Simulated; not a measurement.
# S8Os2P2, revPBE: a self-consistent calculation at fixed positions

Program: an electronic-structure code (development build), plane waves with its own PAW datasets. The cell is a known structure type with other elements put in, at an estimated volume. It was generated, and needn't be a real material.

## Input

Lengths are in Å, energies in eV and positions fractional. Keys for the starting density, mixing and convergence are left out.

```yaml
crystal:
  lattice:
    - [5.732593, 0.0, 0.0]
    - [1.258835, 6.655821, 0.0]
    - [0.329933, 1.573286, 7.679748]
  atoms:
    - { symbol: S, position: [0.4193, 0.2515, 0.3655] }
    - { symbol: S, position: [0.5807, 0.7485, 0.6345] }
    - { symbol: S, position: [0.0459, 0.024, 0.7058] }
    - { symbol: S, position: [0.9541, 0.976, 0.2942] }
    - { symbol: S, position: [0.1641, 0.5255, 0.668] }
    - { symbol: S, position: [0.8359, 0.4745, 0.332] }
    - { symbol: Os, position: [0.0, 0.0, 0.0] }
    - { symbol: Os, position: [0.5, 0.5, 0.5] }
    - { symbol: S, position: [0.7172, 0.2905, 0.985] }
    - { symbol: S, position: [0.2828, 0.7095, 0.015] }
    - { symbol: P, position: [0.7331, 0.2487, 0.2456] }
    - { symbol: P, position: [0.2669, 0.7513, 0.7544] }
kpoints:
  mp_grid: { grid: [3, 3, 3], shift: [0.5, 0.5, 0.0] }
magnetization:
  spin_polarized: false
scf:
  occupations: { method: fermi_dirac }
  lower_state_search: "off"
hamiltonian:
  pseudopotentials: { kind: paw }
  xc: revpbe
total_charge: -2
basis:
  ecutwfc: 420
```

## Result

- Free energy: -31526.7620 eV per cell, -2627.2302 eV per atom (its zero depends on the PAW datasets)
- Energy extrapolated to zero smearing: -31526.5715 eV per cell
- Valence electrons: 92
- k-points at the start of the run: 14
- Spin: not polarised

Electrons near each atom are the smooth valence density's integral over a sphere (radii in Å: S 1.32, Os 1.40, P 1.39). The spheres may overlap, only waves up to 11 Å⁻¹ are summed, and the values aren't ionic charges.

| Atom | Electrons |
|---|---|
| S 1 | 5.70 |
| S 2 | 5.70 |
| S 3 | 5.68 |
| S 4 | 5.68 |
| S 5 | 5.71 |
| S 6 | 5.71 |
| Os 7 | 15.16 |
| Os 8 | 15.18 |
| S 9 | 5.67 |
| S 10 | 5.67 |
| P 11 | 6.03 |
| P 12 | 6.03 |

Long-wave Fourier components of the smooth valence density, as its integral over the cell times exp(-iG·r), in electrons:

| h k l | d, Å | Re | Im |
|---|---|---|---|
| 0 0 1 | 7.680 | -4.32 | 0.00 |
| 0 1 0 | 6.520 | -2.53 | 0.00 |
| 1 0 0 | 5.633 | 2.90 | 0.00 |
| 0 1 1 | 5.550 | 13.2 | 0.00 |
| 1 1 0 | 4.705 | 40.4 | 0.00 |
| 1 0 1 | 4.551 | 34.4 | 0.00 |
| 0 1 -1 | 4.541 | 36.0 | 0.00 |
| 1 0 -1 | 4.533 | 12.7 | 0.00 |
| 1 1 1 | 4.306 | 12.8 | 0.00 |
| 1 -1 0 | 3.925 | 17.2 | 0.00 |
| 0 0 2 | 3.840 | 13.8 | 0.00 |
| 1 1 -1 | 3.771 | 6.43 | 0.00 |
| 1 -1 -1 | 3.675 | 0.15 | 0.00 |
| 0 1 2 | 3.644 | 4.28 | 0.00 |

This state isn't known to be the ground state.
